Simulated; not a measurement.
# Au, LC-ωPBE: a self-consistent calculation at fixed positions

Program: an electronic-structure code (development build), plane waves with its own PAW datasets. The system is an isolated atom, molecule or cluster in a periodic box.

## Input

Lengths are in Å, energies in eV and positions fractional. Keys for the starting density, mixing and convergence are left out.

```yaml
crystal:
  lattice:
    - [8.856859, 0.0, 0.0]
    - [0.0, 8.856859, 0.0]
    - [0.0, 0.0, 8.856859]
  atoms:
    - { symbol: Au, position: [0.5, 0.5, 0.5], spin: 1.0 }
kpoints:
  mp_grid: { grid: [1, 1, 1], shift: [0, 0, 0] }
magnetization:
  spin_polarized: true
scf:
  occupations: { method: gaussian, width: 0.0106 }
hamiltonian:
  pseudopotentials: { kind: paw }
  xc: lc_wpbe
basis:
  ecutwfc: 420
```

## Result

- Free energy: -13135.7908 eV per cell, -13135.7908 eV per atom (its zero depends on the PAW datasets)
- Valence electrons: 19
- k-points at the start of the run: 1
- Spin: collinear
- Total spin moment of the cell: about 1.0 μB

Electrons near each atom are the smooth valence density's integral over a sphere (radii in Å: Au 1.40). The spheres may overlap, only waves up to 11 Å⁻¹ are summed, and the values aren't ionic charges. The spin moments are the program's own, from other spheres that don't overlap.

| Atom | Electrons | Spin moment, μB |
|---|---|---|
| Au 1 | 17.59 | 1.00 |

Long-wave Fourier components of the smooth valence density, as its integral over the cell times exp(-iG·r), in electrons:

| h k l | d, Å | Re | Im |
|---|---|---|---|
| 0 0 1 | 8.857 | -17.9 | 0.00 |
| 0 1 0 | 8.857 | -17.9 | 0.00 |
| 1 0 0 | 8.857 | -17.9 | 0.00 |
| 0 1 1 | 6.263 | 16.9 | 0.00 |
| 0 1 -1 | 6.263 | 16.9 | 0.00 |
| 1 0 1 | 6.263 | 16.9 | 0.00 |
| 1 0 -1 | 6.263 | 16.9 | 0.00 |
| 1 1 0 | 6.263 | 16.9 | 0.00 |
| 1 -1 0 | 6.263 | 16.9 | 0.00 |
| 1 1 1 | 5.114 | -15.9 | 0.00 |
| 1 1 -1 | 5.114 | -15.9 | 0.00 |
| 1 -1 1 | 5.114 | -15.9 | 0.00 |
| 1 -1 -1 | 5.114 | -15.9 | 0.00 |
| 0 0 2 | 4.428 | 15.1 | 0.00 |

This state isn't known to be the ground state.
